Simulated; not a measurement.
# AgAs, a composed functional: a self-consistent calculation at fixed positions

Program: an electronic-structure code (development build), plane waves with its own PAW datasets. The cell is a known structure type with other elements put in, at an estimated volume. It was generated, and needn't be a real material.

## Input

Lengths are in Å, energies in eV and positions fractional. Keys for the starting density, mixing and convergence are left out.

```yaml
crystal:
  lattice:
    - [0.0, 2.778437, 2.778437]
    - [2.778437, 0.0, 2.778437]
    - [2.778437, 2.778437, 0.0]
  atoms:
    - { symbol: Ag, position: [0.5, 0.5, 0.5] }
    - { symbol: As, position: [0.0, 0.0, 0.0] }
kpoints:
  mp_grid: { grid: [3, 3, 3], shift: [0, 0, 0] }
magnetization:
  spin_polarized: false
scf:
  occupations: { method: methfessel_paxton, width: 0.0107 }
hamiltonian:
  pseudopotentials: { kind: paw }
  xc:
    exchange: pbe
    correlation: pbe
    exx: { coeff: 0.258, omega: 0.242 }
basis:
  ecutwfc: 420
```

## Result

The hybrid ran on the mesh above. Its free energy and density were then corrected to a 6×6×6 mesh, by adding the change that a PBE run showed between the two meshes.

- Free energy: -12450.3750 eV per cell, -6225.1875 eV per atom (its zero depends on the PAW datasets)
- Valence electrons: 34
- k-points at the start of the run: 4
- Spin: not polarised

Electrons near each atom are the smooth valence density's integral over a sphere (radii in Å: Ag 1.40, As 1.40). The spheres may overlap, only waves up to 11 Å⁻¹ are summed, and the values aren't ionic charges.

| Atom | Electrons |
|---|---|
| Ag 1 | 18.03 |
| As 2 | 13.78 |

Long-wave Fourier components of the smooth valence density, as its integral over the cell times exp(-iG·r), in electrons:

| h k l | d, Å | Re | Im |
|---|---|---|---|
| 0 0 1 | 3.208 | -2.81 | 0.00 |
| 0 1 0 | 3.208 | -2.81 | 0.00 |
| 1 0 0 | 3.208 | -2.81 | 0.00 |
| 1 1 1 | 3.208 | -2.81 | 0.00 |
| 0 1 1 | 2.778 | 21.3 | 0.00 |
| 1 0 1 | 2.778 | 21.3 | 0.00 |
| 1 1 0 | 2.778 | 21.3 | 0.00 |
| 0 1 -1 | 1.965 | 15.2 | 0.00 |
| 1 0 -1 | 1.965 | 15.2 | 0.00 |
| 1 1 2 | 1.965 | 15.2 | 0.00 |
| 1 -1 0 | 1.965 | 15.2 | 0.00 |
| 1 2 1 | 1.965 | 15.2 | 0.00 |
| 2 1 1 | 1.965 | 15.2 | 0.00 |
| 0 1 2 | 1.675 | -0.45 | 0.00 |

This state isn't known to be the ground state.
